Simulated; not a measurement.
# Br2Na2O4H8, PBE: a self-consistent calculation at fixed positions

Program: an electronic-structure code (development build), plane waves with its own PAW datasets. The cell is a known structure type with other elements put in, then strained and with its atoms displaced. It was generated, and needn't be a real material.

## Input

Lengths are in Å, energies in eV and positions fractional. Keys for the starting density, mixing and convergence are left out.

```yaml
crystal:
  lattice:
    - [5.790418, -0.062802, 0.059191]
    - [-2.950546, 6.246258, 0.044631]
    - [-0.913941, -2.89566, 6.003844]
  atoms:
    - { symbol: Br, position: [0.134446, 0.879522, 0.227109] }
    - { symbol: Br, position: [0.869042, 0.126645, 0.787227] }
    - { symbol: Na, position: [0.823029, 0.641058, 0.485265] }
    - { symbol: Na, position: [0.179282, 0.357178, 0.523294] }
    - { symbol: O, position: [0.381937, 0.519195, 0.296374] }
    - { symbol: O, position: [0.615009, 0.487324, 0.70566] }
    - { symbol: O, position: [0.216579, 0.715769, 0.711142] }
    - { symbol: O, position: [0.795096, 0.284288, 0.29674] }
    - { symbol: H, position: [0.382069, 0.849515, 0.737227] }
    - { symbol: H, position: [0.6109, 0.146061, 0.262891] }
    - { symbol: H, position: [0.214117, 0.750669, 0.858003] }
    - { symbol: H, position: [0.791639, 0.262719, 0.143132] }
    - { symbol: H, position: [0.265556, 0.370279, 0.147483] }
    - { symbol: H, position: [0.724353, 0.620405, 0.843722] }
    - { symbol: H, position: [0.346381, 0.62905, 0.28713] }
    - { symbol: H, position: [0.657913, 0.372089, 0.72093] }
kpoints:
  mp_grid: { grid: [4, 3, 3], shift: [0.0, 0.5, 0.5] }
magnetization:
  spin_polarized: false
scf:
  occupations: { method: fermi_dirac }
  lower_state_search: "off"
hamiltonian:
  pseudopotentials: { kind: paw }
  xc: pbe
basis:
  ecutwfc: 420
```

## Result

- Free energy: -10943.8723 eV per cell, -683.9920 eV per atom (its zero depends on the PAW datasets)
- Energy extrapolated to zero smearing: -10943.8723 eV per cell
- Valence electrons: 64
- k-points at the start of the run: 19
- Spin: not polarised

Electrons near each atom are the smooth valence density's integral over a sphere (radii in Å: Br 1.40, Na 1.40, O 0.95, H 0.66). The spheres may overlap, only waves up to 11 Å⁻¹ are summed, and the values aren't ionic charges.

| Atom | Electrons |
|---|---|
| Br 1 | 6.08 |
| Br 2 | 6.08 |
| Na 3 | 8.42 |
| Na 4 | 8.43 |
| O 5 | 6.03 |
| O 6 | 6.04 |
| O 7 | 6.07 |
| O 8 | 5.96 |
| H 9 | 1.13 |
| H 10 | 0.96 |
| H 11 | 1.12 |
| H 12 | 0.99 |
| H 13 | 0.88 |
| H 14 | 1.10 |
| H 15 | 1.29 |
| H 16 | 1.06 |

Long-wave Fourier components of the smooth valence density, as its integral over the cell times exp(-iG·r), in electrons:

| h k l | d, Å | Re | Im |
|---|---|---|---|
| 0 0 1 | 6.047 | -18.7 | 0.43 |
| 0 1 0 | 5.628 | -17.0 | 0.02 |
| 0 1 -1 | 5.424 | 17.3 | 0.33 |
| 1 -1 0 | 5.277 | 0.67 | 0.52 |
| 1 0 0 | 4.952 | 6.62 | -0.34 |
| 1 0 -1 | 4.594 | -0.86 | 0.42 |
| 1 -1 1 | 4.114 | -6.41 | 0.56 |
| 1 -1 -1 | 3.851 | -5.00 | 0.00 |
| 0 1 1 | 3.454 | 9.11 | -0.55 |
| 1 0 1 | 3.354 | -4.37 | -0.16 |
| 1 1 -1 | 3.325 | 8.08 | 0.25 |
| 0 1 -2 | 3.313 | -4.51 | -1.05 |
| 1 -2 1 | 3.289 | -10.2 | -0.24 |
| 1 -2 0 | 3.258 | -23.1 | -0.22 |

This state isn't known to be the ground state.
